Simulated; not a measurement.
# Sr2O3Ru, PBE0: a self-consistent calculation at fixed positions

Program: an electronic-structure code (development build), plane waves with its own PAW datasets. The cell is a known structure type with other elements put in, at an estimated volume. It was generated, and needn't be a real material.

## Input

Lengths are in Å, energies in eV and positions fractional. Keys for the starting density, mixing and convergence are left out.

```yaml
crystal:
  lattice:
    - [2.476865, 2.537656, 0.0]
    - [2.476865, -2.537656, 0.0]
    - [1.567519, 0.0, -11.083321]
  atoms:
    - { symbol: Sr, position: [0.433, 0.433, 0.728] }
    - { symbol: Sr, position: [0.567, 0.567, 0.272] }
    - { symbol: O, position: [0.0, 0.0, 0.657] }
    - { symbol: O, position: [0.0, 0.0, 0.343] }
    - { symbol: Ru, position: [0.0, 0.0, 0.5], spin: 2.0 }
    - { symbol: O, position: [0.5, 0.5, 0.5] }
kpoints:
  mp_grid: { grid: [5, 5, 2], shift: [0, 0, 0] }
magnetization:
  spin_polarized: true
scf:
  occupations: { method: fermi_dirac }
hamiltonian:
  pseudopotentials: { kind: paw }
  xc: pbe0
basis:
  ecutwfc: 420
```

## Result

- Free energy: -14675.5390 eV per cell, -2445.9232 eV per atom (its zero depends on the PAW datasets)
- Energy extrapolated to zero smearing: -14675.5330 eV per cell
- Valence electrons: 54
- k-points at the start of the run: 18
- Spin: collinear
- Total spin moment of the cell: about 2.8 μB

Electrons near each atom are the smooth valence density's integral over a sphere (radii in Å: Sr 1.40, O 0.95, Ru 1.40). The spheres may overlap, only waves up to 11 Å⁻¹ are summed, and the values aren't ionic charges. The spin moments are the program's own, from other spheres that don't overlap.

| Atom | Electrons | Spin moment, μB |
|---|---|---|
| Sr 1 | 8.05 | 0.00 |
| Sr 2 | 8.05 | 0.00 |
| O 3 | 5.86 | 0.15 |
| O 4 | 5.86 | 0.15 |
| Ru 5 | 15.75 | 1.49 |
| O 6 | 5.57 | 0.12 |

Long-wave Fourier components of the smooth valence density, as its integral over the cell times exp(-iG·r), in electrons:

| h k l | d, Å | Re | Im |
|---|---|---|---|
| 0 0 1 | 11.083 | -30.3 | 0.00 |
| 0 0 2 | 5.542 | 0.53 | 0.00 |
| 0 0 3 | 3.694 | -1.28 | 0.00 |
| 0 1 0 | 3.527 | 5.77 | 0.00 |
| 1 0 0 | 3.527 | 5.77 | 0.00 |
| 0 1 1 | 3.463 | -5.38 | 0.00 |
| 1 0 1 | 3.463 | -5.38 | 0.00 |
| 0 1 -1 | 3.267 | -13.5 | 0.00 |
| 1 0 -1 | 3.267 | -13.5 | 0.00 |
| 0 1 2 | 3.121 | 8.87 | 0.00 |
| 1 0 2 | 3.121 | 8.87 | 0.00 |
| 0 1 -2 | 2.848 | 9.87 | 0.00 |
| 1 0 -2 | 2.848 | 9.87 | 0.00 |
| 0 0 4 | 2.771 | 14.6 | 0.00 |

This state isn't known to be the ground state.
